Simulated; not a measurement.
# CoW2B2, PBE: a self-consistent calculation at fixed positions

Program: an electronic-structure code (development build), plane waves with its own PAW datasets. The cell is strained, with displaced atoms. It was generated, and needn't be a real material.

## Input

Lengths are in Å, energies in eV and positions fractional. Keys for the starting density, mixing and convergence are left out.

```yaml
crystal:
  lattice:
    - [0.025935, 0.196856, 3.142689]
    - [3.653173, -2.172917, 1.458824]
    - [3.605535, 2.139274, -1.401067]
  atoms:
    - { symbol: Co, position: [0.97572, 0.006249, 0.004985] }
    - { symbol: W, position: [0.486766, 0.705575, 0.701124] }
    - { symbol: W, position: [0.558118, 0.281573, 0.280304] }
    - { symbol: B, position: [0.758209, 0.663766, 0.308758] }
    - { symbol: B, position: [0.197542, 0.304365, 0.713435] }
kpoints:
  mp_grid: { grid: [7, 5, 5], shift: [0.0, 0.5, 0.5] }
magnetization:
  spin_polarized: false
scf:
  occupations: { method: fermi_dirac, width: 0.0395 }
  lower_state_search: "off"
hamiltonian:
  pseudopotentials: { kind: paw }
  xc: pbe
basis:
  ecutwfc: 420
```

## Result

- Free energy: -26208.1956 eV per cell, -5241.6391 eV per atom (its zero depends on the PAW datasets)
- Energy extrapolated to zero smearing: -26208.1883 eV per cell
- Valence electrons: 51
- k-points at the start of the run: 88
- Spin: not polarised

Electrons near each atom are the smooth valence density's integral over a sphere (radii in Å: Co 1.39, W 1.40, B 1.15). The spheres may overlap, only waves up to 11 Å⁻¹ are summed, and the values aren't ionic charges.

| Atom | Electrons |
|---|---|
| Co 1 | 17.74 |
| W 2 | 12.87 |
| W 3 | 12.94 |
| B 4 | 3.46 |
| B 5 | 3.36 |

Long-wave Fourier components of the smooth valence density, as its integral over the cell times exp(-iG·r), in electrons:

| h k l | d, Å | Re | Im |
|---|---|---|---|
| 0 1 0 | 3.833 | 8.04 | -0.89 |
| 0 0 1 | 3.795 | 8.39 | -0.64 |
| 0 1 1 | 3.629 | 1.66 | -2.43 |
| 1 1 0 | 2.887 | 16.1 | 0.12 |
| 1 0 -1 | 2.852 | 9.84 | 1.62 |
| 1 0 0 | 2.728 | -0.32 | 3.74 |
| 1 1 -1 | 2.425 | 1.48 | 3.66 |
| 0 1 -1 | 2.241 | 19.0 | -0.49 |
| 1 1 1 | 2.189 | 17.3 | 0.57 |
| 1 -1 -1 | 2.172 | 19.0 | 0.24 |
| 0 2 1 | 2.139 | 15.1 | -0.41 |
| 0 1 2 | 2.119 | 15.6 | -0.11 |
| 1 2 0 | 2.034 | 16.4 | 0.62 |
| 1 0 -2 | 1.998 | 16.8 | 0.29 |

This state isn't known to be the ground state.
